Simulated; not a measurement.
# Ce12Ru4, LDA: a self-consistent calculation at fixed positions

Program: an electronic-structure code (development build), plane waves with its own PAW datasets. The cell is strained, with displaced atoms. It was generated, and needn't be a real material.

## Input

Lengths are in Å, energies in eV and positions fractional. Keys for the starting density, mixing and convergence are left out.

```yaml
crystal:
  lattice:
    - [7.11841347, 0.00792586, 0.04939238]
    - [0.01079436, 9.75893875, 0.09744789]
    - [0.0437793, 0.06342066, 6.37931022]
  atoms:
    - { symbol: Ce, position: [0.16873496, 0.06477088, 0.66630143] }
    - { symbol: Ce, position: [0.32700131, 0.93667795, 0.16570665] }
    - { symbol: Ce, position: [0.66938157, 0.43620343, 0.83287271] }
    - { symbol: Ce, position: [0.83167249, 0.5668302, 0.33065397] }
    - { symbol: Ce, position: [0.82812885, 0.93650663, 0.33396031] }
    - { symbol: Ce, position: [0.66976733, 0.06215989, 0.83070241] }
    - { symbol: Ce, position: [0.32056327, 0.56335947, 0.1713808] }
    - { symbol: Ce, position: [0.17744002, 0.43578371, 0.66976256] }
    - { symbol: Ce, position: [0.04359075, 0.2492215, 0.15337738] }
    - { symbol: Ce, position: [0.4571532, 0.7491967, 0.64472365] }
    - { symbol: Ce, position: [0.54956262, 0.25279482, 0.35000815] }
    - { symbol: Ce, position: [0.95595281, 0.7463698, 0.84934534] }
    - { symbol: Ru, position: [0.37306917, 0.25060115, 0.96933432] }
    - { symbol: Ru, position: [0.12812695, 0.75100049, 0.46765867] }
    - { symbol: Ru, position: [0.86782803, 0.24878189, 0.53172647] }
    - { symbol: Ru, position: [0.63047118, 0.75028851, 0.03370998] }
kpoints:
  mp_grid: { grid: [3, 2, 3], shift: [0.0, 0.5, 0.0] }
magnetization:
  spin_polarized: false
scf:
  occupations: { method: fermi_dirac, width: 0.0629 }
  lower_state_search: "off"
hamiltonian:
  pseudopotentials: { kind: paw }
  xc: lda
basis:
  ecutwfc: 420
```

## Result

- Free energy: -99804.4059 eV per cell, -6237.7754 eV per atom (its zero depends on the PAW datasets)
- Energy extrapolated to zero smearing: -99803.9549 eV per cell
- Valence electrons: 208
- k-points at the start of the run: 9
- Spin: not polarised

Electrons near each atom are the smooth valence density's integral over a sphere (radii in Å: Ce 1.40, Ru 1.40). The spheres may overlap, only waves up to 11 Å⁻¹ are summed, and the values aren't ionic charges.

| Atom | Electrons |
|---|---|
| Ce 1 | 9.40 |
| Ce 2 | 9.41 |
| Ce 3 | 9.41 |
| Ce 4 | 9.41 |
| Ce 5 | 9.41 |
| Ce 6 | 9.41 |
| Ce 7 | 9.41 |
| Ce 8 | 9.40 |
| Ce 9 | 9.54 |
| Ce 10 | 9.51 |
| Ce 11 | 9.55 |
| Ce 12 | 9.55 |
| Ru 13 | 15.31 |
| Ru 14 | 15.33 |
| Ru 15 | 15.34 |
| Ru 16 | 15.29 |

Long-wave Fourier components of the smooth valence density, as its integral over the cell times exp(-iG·r), in electrons:

| h k l | d, Å | Re | Im |
|---|---|---|---|
| 0 1 0 | 9.758 | -0.14 | 0.13 |
| 1 0 0 | 7.118 | 0.19 | 0.36 |
| 0 0 1 | 6.378 | -0.56 | -0.61 |
| 1 1 0 | 5.756 | 0.35 | 1.30 |
| 1 -1 0 | 5.745 | -0.02 | -0.22 |
| 0 1 1 | 5.388 | 6.10 | -0.16 |
| 0 1 -1 | 5.291 | -6.77 | -0.21 |
| 0 2 0 | 4.879 | -40.2 | -0.29 |
| 1 0 1 | 4.783 | -32.0 | -0.95 |
| 1 0 -1 | 4.718 | -31.7 | 0.46 |
| 1 1 1 | 4.323 | -31.4 | 0.17 |
| 1 -1 -1 | 4.270 | 29.6 | -1.15 |
| 1 -1 1 | 4.267 | 29.8 | -0.21 |
| 1 1 -1 | 4.225 | -30.7 | -0.03 |

This state isn't known to be the ground state.
